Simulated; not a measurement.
# F6BaGa, r2SCAN: a self-consistent calculation at fixed positions

Program: an electronic-structure code (development build), plane waves with its own PAW datasets. The cell is a known structure type with other elements put in, at an estimated volume. It was generated, and needn't be a real material.

## Input

Lengths are in Å, energies in eV and positions fractional. Keys for the starting density, mixing and convergence are left out.

```yaml
crystal:
  lattice:
    - [4.872654, 0.0, 0.0]
    - [-0.579474, 4.838075, 0.0]
    - [-0.579474, -0.653024, 4.793801]
  atoms:
    - { symbol: F, position: [0.272, 0.272, 0.861] }
    - { symbol: F, position: [0.861, 0.272, 0.272] }
    - { symbol: F, position: [0.272, 0.861, 0.272] }
    - { symbol: F, position: [0.728, 0.728, 0.139] }
    - { symbol: F, position: [0.728, 0.139, 0.728] }
    - { symbol: F, position: [0.139, 0.728, 0.728] }
    - { symbol: Ba, position: [0.5, 0.5, 0.5] }
    - { symbol: Ga, position: [0.0, 0.0, 0.0] }
kpoints:
  mp_grid: { grid: [4, 4, 4], shift: [0.0, 0.0, 0.0] }
magnetization:
  spin_polarized: false
scf:
  occupations: { method: fermi_dirac, width: 0.1085 }
  lower_state_search: "off"
hamiltonian:
  pseudopotentials: { kind: paw }
  xc: r2scan
basis:
  ecutwfc: 500
```

## Result

- Free energy: -14618.2574 eV per cell, -1827.2822 eV per atom (its zero depends on the PAW datasets)
- Energy extrapolated to zero smearing: -14618.1459 eV per cell
- Valence electrons: 65
- k-points at the start of the run: 13
- Spin: not polarised

Electrons near each atom are the smooth valence density's integral over a sphere (radii in Å: F 0.96, Ba 1.40, Ga 1.40). The spheres may overlap, only waves up to 11 Å⁻¹ are summed, and the values aren't ionic charges.

| Atom | Electrons |
|---|---|
| F 1 | 6.67 |
| F 2 | 6.67 |
| F 3 | 6.67 |
| F 4 | 6.67 |
| F 5 | 6.67 |
| F 6 | 6.67 |
| Ba 7 | 7.41 |
| Ga 8 | 12.34 |

Long-wave Fourier components of the smooth valence density, as its integral over the cell times exp(-iG·r), in electrons:

| h k l | d, Å | Re | Im |
|---|---|---|---|
| 0 0 1 | 4.794 | 9.18 | 0.00 |
| 0 1 0 | 4.794 | 9.18 | 0.00 |
| 1 0 0 | 4.794 | 9.18 | 0.00 |
| 1 0 -1 | 3.645 | 5.96 | 0.00 |
| 1 -1 0 | 3.645 | 5.96 | 0.00 |
| 0 1 -1 | 3.645 | 5.96 | 0.00 |
| 1 0 1 | 3.182 | 17.3 | 0.00 |
| 1 1 0 | 3.182 | 17.3 | 0.00 |
| 0 1 1 | 3.182 | 17.3 | 0.00 |
| 1 -1 1 | 2.901 | 14.9 | 0.00 |
| 1 1 -1 | 2.901 | 14.9 | 0.00 |
| 1 -1 -1 | 2.901 | 14.9 | 0.00 |
| 1 1 1 | 2.456 | -18.0 | 0.00 |
| 0 0 2 | 2.397 | -9.85 | 0.00 |

This state isn't known to be the ground state.
